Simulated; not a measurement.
# Sb2In2Br2S4, PBE: a self-consistent calculation at fixed positions

Program: an electronic-structure code (development build), plane waves with its own PAW datasets. The cell is a known structure type with other elements put in, then strained and with its atoms displaced. It was generated, and needn't be a real material.

## Input

Lengths are in Å, energies in eV and positions fractional. Keys for the starting density, mixing and convergence are left out.

```yaml
crystal:
  lattice:
    - [-0.174245, 3.930714, 0.02848]
    - [6.497693, -2.252101, 0.164194]
    - [-0.080969, -0.078275, -9.251104]
  atoms:
    - { symbol: Sb, position: [0.286989, 0.579421, 0.321838] }
    - { symbol: Sb, position: [0.698171, 0.437859, 0.698036] }
    - { symbol: In, position: [0.977893, 0.983737, 0.994491] }
    - { symbol: In, position: [0.00233, 0.996885, 0.501576] }
    - { symbol: Br, position: [0.371104, 0.723014, 0.917941] }
    - { symbol: Br, position: [0.653496, 0.246373, 0.069445] }
    - { symbol: S, position: [0.343292, 0.715553, 0.548233] }
    - { symbol: S, position: [0.669163, 0.308126, 0.450716] }
    - { symbol: S, position: [0.937718, 0.848337, 0.263613] }
    - { symbol: S, position: [0.073234, 0.161221, 0.744985] }
kpoints:
  mp_grid: { grid: [5, 3, 2], shift: [0.5, 0.0, 0.0] }
magnetization:
  spin_polarized: false
scf:
  occupations: { method: gaussian, width: 0.185 }
  lower_state_search: "off"
hamiltonian:
  pseudopotentials: { kind: paw }
  xc: pbe
basis:
  ecutwfc: 420
```

## Result

- Free energy: -33341.0991 eV per cell, -3334.1099 eV per atom (its zero depends on the PAW datasets)
- Energy extrapolated to zero smearing: -33341.0479 eV per cell
- Valence electrons: 94
- k-points at the start of the run: 16
- Spin: not polarised

Electrons near each atom are the smooth valence density's integral over a sphere (radii in Å: Sb 1.40, In 1.40, Br 1.40, S 1.32). The spheres may overlap, only waves up to 11 Å⁻¹ are summed, and the values aren't ionic charges.

| Atom | Electrons |
|---|---|
| Sb 1 | 13.13 |
| Sb 2 | 13.01 |
| In 3 | 11.53 |
| In 4 | 11.55 |
| Br 5 | 6.17 |
| Br 6 | 6.13 |
| S 7 | 5.50 |
| S 8 | 5.36 |
| S 9 | 5.41 |
| S 10 | 5.38 |

Long-wave Fourier components of the smooth valence density, as its integral over the cell times exp(-iG·r), in electrons:

| h k l | d, Å | Re | Im |
|---|---|---|---|
| 0 0 1 | 9.244 | -10.4 | 1.62 |
| 0 1 0 | 6.390 | 0.82 | 2.56 |
| 0 1 -1 | 5.351 | -0.04 | 0.25 |
| 0 1 1 | 5.166 | 19.4 | -1.92 |
| 0 0 2 | 4.622 | 7.64 | 3.47 |
| 1 -1 0 | 3.844 | 9.99 | 0.49 |
| 0 1 -2 | 3.814 | 34.8 | 2.51 |
| 0 1 2 | 3.680 | 15.4 | -0.64 |
| 1 0 0 | 3.656 | 9.57 | 1.12 |
| 1 -1 -1 | 3.558 | -10.3 | -1.75 |
| 1 -1 1 | 3.541 | 11.2 | 2.90 |
| 1 0 -1 | 3.433 | 11.3 | 3.73 |
| 1 0 1 | 3.368 | -9.78 | 1.62 |
| 0 2 0 | 3.195 | 14.1 | 0.30 |

This state isn't known to be the ground state.
